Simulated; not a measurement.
# Sr2H2Ge2Ga2, r2SCAN: a self-consistent calculation at fixed positions

Program: an electronic-structure code (development build), plane waves with its own PAW datasets. The cell is a known structure type with other elements put in, at an estimated volume, with no exact symmetry. It was generated, and needn't be a real material.

## Input

Lengths are in Å, energies in eV and positions fractional. Keys for the starting density, mixing and convergence are left out.

```yaml
crystal:
  lattice:
    - [4.25175797, -0.12713445, -4.95620135]
    - [-2.10422733, 3.67266258, 0.11194705]
    - [4.15363516, 0.12048513, 4.87282861]
  atoms:
    - { symbol: Sr, position: [0.004859, 0.977413, 0.990396] }
    - { symbol: Sr, position: [0.511654, 0.993174, 0.499631] }
    - { symbol: H, position: [0.375397, 0.317431, 0.282106] }
    - { symbol: H, position: [0.880008, 0.353395, 0.79569] }
    - { symbol: Ge, position: [0.456479, 0.666432, 0.877388] }
    - { symbol: Ge, position: [0.947333, 0.684368, 0.375106] }
    - { symbol: Ga, position: [0.060095, 0.364598, 0.61685] }
    - { symbol: Ga, position: [0.539118, 0.298554, 0.105708] }
kpoints:
  mp_grid: { grid: [3, 5, 3], shift: [0.0, 0.5, 0.5] }
magnetization:
  spin_polarized: false
scf:
  occupations: { method: fermi_dirac, width: 0.0362 }
  lower_state_search: "off"
hamiltonian:
  pseudopotentials: { kind: paw }
  xc: r2scan
basis:
  ecutwfc: 500
```

## Result

- Free energy: -23332.9604 eV per cell, -2916.6201 eV per atom (its zero depends on the PAW datasets)
- Energy extrapolated to zero smearing: -23332.9604 eV per cell
- Valence electrons: 76
- k-points at the start of the run: 23
- Spin: not polarised

Electrons near each atom are the smooth valence density's integral over a sphere (radii in Å: Sr 1.40, H 0.66, Ge 1.40, Ga 1.40). The spheres may overlap, only waves up to 11 Å⁻¹ are summed, and the values aren't ionic charges.

| Atom | Electrons |
|---|---|
| Sr 1 | 8.10 |
| Sr 2 | 8.06 |
| H 3 | 0.70 |
| H 4 | 0.70 |
| Ge 5 | 13.14 |
| Ge 6 | 13.08 |
| Ga 7 | 12.24 |
| Ga 8 | 12.30 |

Long-wave Fourier components of the smooth valence density, as the integral over the cell of the density times exp(-iG·r), in electrons:

| h k l | d, Å | Re | Im |
|---|---|---|---|
| 0 0 1 | 5.874 | 0.71 | 0.93 |
| 1 0 0 | 5.832 | -0.61 | -0.44 |
| 1 0 -1 | 4.909 | -26.3 | 0.51 |
| 1 -1 0 | 3.961 | -1.08 | -1.41 |
| 0 1 -1 | 3.811 | 2.13 | 1.43 |
| 0 1 0 | 3.667 | -8.98 | 1.90 |
| 1 -1 1 | 3.647 | -11.5 | -2.52 |
| 1 0 1 | 3.645 | -10.4 | -1.05 |
| 1 -1 -1 | 3.011 | 39.0 | 0.03 |
| 1 0 -2 | 2.994 | 0.27 | -0.24 |
| 2 -1 0 | 2.989 | 12.3 | -3.64 |
| 2 0 -1 | 2.977 | -0.26 | 0.94 |
| 0 0 2 | 2.937 | 11.0 | 2.77 |
| 2 0 0 | 2.916 | 39.0 | 0.93 |

This state isn't known to be the ground state.
